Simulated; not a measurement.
# Ag2CdMgY2Na2S4, r2SCAN: a self-consistent calculation at fixed positions

Program: an electronic-structure code (development build), plane waves with its own PAW datasets. The cell is a stack of two films. It was generated, and needn't be a real material.

## Input

Lengths are in Å, energies in eV and positions fractional. Keys for the starting density, mixing and convergence are left out.

```yaml
crystal:
  lattice:
    - [4.313824, -0.034063, -0.043395]
    - [-2.127412, -3.769138, -0.020486]
    - [-0.162104, 0.181956, 16.038446]
  atoms:
    - { symbol: Ag, position: [0.195013, 0.791313, 0.029499] }
    - { symbol: Ag, position: [0.501617, 0.388847, 0.159332] }
    - { symbol: Cd, position: [0.148948, 0.684116, 0.250677] }
    - { symbol: Mg, position: [0.818403, 0.041947, 0.095022] }
    - { symbol: "Y", position: [0.816596, 0.128089, 0.403519] }
    - { symbol: "Y", position: [0.153415, 0.804823, 0.735007] }
    - { symbol: Na, position: [0.450624, 0.416244, 0.577233] }
    - { symbol: Na, position: [0.701814, 0.095089, 0.907094] }
    - { symbol: S, position: [0.194474, 0.82011, 0.499006] }
    - { symbol: S, position: [0.40775, 0.333144, 0.830274] }
    - { symbol: S, position: [0.379872, 0.350908, 0.335284] }
    - { symbol: S, position: [0.843114, 0.091276, 0.674882] }
kpoints:
  mp_grid: { grid: [5, 5, 2], shift: [0.5, 0.0, 0.0] }
magnetization:
  spin_polarized: false
scf:
  occupations: { method: fermi_dirac }
  lower_state_search: "off"
hamiltonian:
  pseudopotentials: { kind: paw }
  xc: r2scan
basis:
  ecutwfc: 500
```

## Result

- Free energy: -39733.3516 eV per cell, -3311.1126 eV per atom (its zero depends on the PAW datasets)
- Energy extrapolated to zero smearing: -39733.2991 eV per cell
- Valence electrons: 132
- k-points at the start of the run: 26
- Spin: not polarised

Electrons near each atom are the smooth valence density's integral over a sphere (radii in Å: Ag 1.40, Cd 1.40, Mg 1.40, Y 1.40, Na 1.40, S 1.32). The spheres may overlap, only waves up to 11 Å⁻¹ are summed, and the values aren't ionic charges.

| Atom | Electrons |
|---|---|
| Ag 1 | 18.08 |
| Ag 2 | 18.13 |
| Cd 3 | 18.78 |
| Mg 4 | 9.07 |
| Y 5 | 8.85 |
| Y 6 | 8.92 |
| Na 7 | 8.35 |
| Na 8 | 8.46 |
| S 9 | 5.36 |
| S 10 | 5.44 |
| S 11 | 5.55 |
| S 12 | 5.51 |

Long-wave Fourier components of the smooth valence density, as its integral over the cell times exp(-iG·r), in electrons:

| h k l | d, Å | Re | Im |
|---|---|---|---|
| 0 0 1 | 16.033 | 17.7 | -25.6 |
| 0 0 2 | 8.017 | -7.23 | -18.2 |
| 0 0 3 | 5.344 | -2.25 | -3.64 |
| 0 0 4 | 4.008 | 3.63 | -1.88 |
| 0 1 0 | 3.785 | 1.13 | 5.53 |
| 1 0 0 | 3.772 | -2.44 | -18.5 |
| 1 -1 0 | 3.723 | -14.9 | -11.0 |
| 0 1 -1 | 3.702 | 2.74 | -6.00 |
| 1 0 -1 | 3.696 | 7.01 | -1.15 |
| 0 1 1 | 3.666 | 12.7 | 21.0 |
| 1 0 1 | 3.649 | -8.79 | -2.14 |
| 1 -1 -1 | 3.631 | -6.84 | -10.4 |
| 1 -1 1 | 3.621 | -14.9 | -0.73 |
| 0 1 -2 | 3.453 | 12.0 | -11.6 |

This state isn't known to be the ground state.
